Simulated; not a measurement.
# CaSb2N6, PBE: a self-consistent calculation at fixed positions

Program: an electronic-structure code (development build), plane waves with its own PAW datasets. The cell is a known structure type with other elements put in, at an estimated volume. It was generated, and needn't be a real material.

## Input

Lengths are in Å, energies in eV and positions fractional. Keys for the starting density, mixing and convergence are left out.

```yaml
crystal:
  lattice:
    - [5.260228, 0.0, 0.0]
    - [-2.630114, 4.555495, 0.0]
    - [0.0, 0.0, 5.041006]
  atoms:
    - { symbol: Ca, position: [0.0, 0.0, 0.0] }
    - { symbol: Sb, position: [0.33333, 0.66667, 0.5] }
    - { symbol: Sb, position: [0.66667, 0.33333, 0.5] }
    - { symbol: "N", position: [0.373, 0.0, 0.2899] }
    - { symbol: "N", position: [0.0, 0.373, 0.2899] }
    - { symbol: "N", position: [0.627, 0.627, 0.2899] }
    - { symbol: "N", position: [0.0, 0.627, 0.7101] }
    - { symbol: "N", position: [0.627, 0.0, 0.7101] }
    - { symbol: "N", position: [0.373, 0.373, 0.7101] }
kpoints:
  mp_grid: { grid: [4, 4, 4], shift: [0.0, 0.0, 0.5] }
magnetization:
  spin_polarized: false
scf:
  occupations: { method: fermi_dirac }
  lower_state_search: "off"
hamiltonian:
  pseudopotentials: { kind: paw }
  xc: pbe
basis:
  ecutwfc: 420
```

## Result

- Free energy: -17076.2230 eV per cell, -1897.3581 eV per atom (its zero depends on the PAW datasets)
- Energy extrapolated to zero smearing: -17076.0420 eV per cell
- Valence electrons: 70
- k-points at the start of the run: 10
- Spin: not polarised

Electrons near each atom are the smooth valence density's integral over a sphere (radii in Å: Ca 1.40, Sb 1.40, N 1.02). The spheres may overlap, only waves up to 11 Å⁻¹ are summed, and the values aren't ionic charges.

| Atom | Electrons |
|---|---|
| Ca 1 | 8.54 |
| Sb 2 | 14.47 |
| Sb 3 | 14.47 |
| N 4 | 4.86 |
| N 5 | 4.86 |
| N 6 | 4.86 |
| N 7 | 4.86 |
| N 8 | 4.86 |
| N 9 | 4.86 |

Long-wave Fourier components of the smooth valence density, as its integral over the cell times exp(-iG·r), in electrons:

| h k l | d, Å | Re | Im |
|---|---|---|---|
| 0 0 1 | 5.041 | -22.5 | 0.00 |
| 0 1 0 | 4.556 | -7.31 | 0.00 |
| 1 0 0 | 4.556 | -7.31 | 0.00 |
| 1 -1 0 | 4.556 | -7.31 | 0.00 |
| 0 1 1 | 3.380 | 16.4 | 0.00 |
| 0 1 -1 | 3.380 | 16.4 | 0.00 |
| 1 0 1 | 3.380 | 16.4 | 0.00 |
| 1 0 -1 | 3.380 | 16.4 | 0.00 |
| 1 -1 1 | 3.380 | 16.4 | 0.00 |
| 1 -1 -1 | 3.380 | 16.4 | 0.00 |
| 2 -1 0 | 2.630 | 12.2 | 0.00 |
| 1 1 0 | 2.630 | 12.2 | 0.00 |
| 1 -2 0 | 2.630 | 12.2 | 0.00 |
| 0 0 2 | 2.521 | 4.87 | 0.00 |

This state isn't known to be the ground state.
